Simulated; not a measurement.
# Ru2Ge2Nd, a composed functional +U: a self-consistent calculation at fixed positions

Program: an electronic-structure code (development build), plane waves with its own PAW datasets. The cell is strained, with displaced atoms. It was generated, and needn't be a real material.

## Input

Lengths are in Å, energies in eV and positions fractional. Keys for the starting density, mixing and convergence are left out.

```yaml
crystal:
  lattice:
    - [0.000138, 4.340129, 0.000154]
    - [4.365486, 0.000138, -0.00547]
    - [2.189172, 2.169955, -5.066161]
  atoms:
    - { symbol: Ru, position: [0.741081, 0.280596, 0.523178] }
    - { symbol: Ru, position: [0.257105, 0.796044, 0.496918] }
    - { symbol: Ge, position: [0.361935, 0.370366, 0.243058] }
    - { symbol: Ge, position: [0.594161, 0.607717, 0.750769] }
    - { symbol: Nd, position: [0.997823, 0.991459, 0.017211] }
kpoints:
  mp_grid: { grid: [5, 5, 4], shift: [0.0, 0.5, 0.0] }
magnetization:
  spin_polarized: false
scf:
  occupations: { method: fermi_dirac }
hamiltonian:
  pseudopotentials: { kind: paw }
  xc: { exchange: slater, correlation: pbe }
  hubbard:
    projectors: all-electron-ortho-atomic
    sites: [{ species: Nd, l: f, u_eff: 4.35 }]
basis:
  ecutwfc: 420
```

## Result

- Free energy: -26852.3529 eV per cell, -5370.4706 eV per atom (its zero depends on the PAW datasets)
- Energy extrapolated to zero smearing: -26852.2553 eV per cell
- Valence electrons: 74
- k-points at the start of the run: 51
- Spin: not polarised

Electrons near each atom are the smooth valence density's integral over a sphere (radii in Å: Ru 1.40, Ge 1.40, Nd 1.40). The spheres may overlap, only waves up to 11 Å⁻¹ are summed, and the values aren't ionic charges.

| Atom | Electrons |
|---|---|
| Ru 1 | 15.17 |
| Ru 2 | 15.13 |
| Ge 3 | 13.27 |
| Ge 4 | 13.44 |
| Nd 5 | 11.44 |

Eigenvalues of the Hubbard occupation matrices (for one spin):

- Nd 5 4f: 0.01 0.01 0.01 0.01 0.01 0.61 0.98

Long-wave Fourier components of the smooth valence density, as the integral over the cell of the density times exp(-iG·r), in electrons:

| h k l | d, Å | Re | Im |
|---|---|---|---|
| 0 0 1 | 5.064 | -15.6 | 0.57 |
| 0 1 1 | 4.013 | -5.83 | -2.08 |
| 0 1 0 | 4.005 | -6.38 | -0.92 |
| 1 0 0 | 3.989 | -8.85 | -2.16 |
| 1 0 1 | 3.989 | -7.05 | -3.16 |
| 1 1 1 | 3.078 | 6.90 | 9.98 |
| 1 -1 0 | 3.078 | 7.11 | -3.77 |
| 0 1 2 | 2.674 | 16.1 | 1.20 |
| 0 1 -1 | 2.667 | 15.1 | 1.89 |
| 1 0 -1 | 2.665 | 19.3 | 2.20 |
| 1 0 2 | 2.664 | 19.9 | 0.91 |
| 1 1 2 | 2.632 | 20.1 | -6.99 |
| 1 -1 -1 | 2.632 | 22.0 | 5.52 |
| 1 1 0 | 2.628 | 23.2 | -3.24 |

This state isn't known to be the ground state. Spin polarisation was switched off, and a magnetic state may lie much lower.
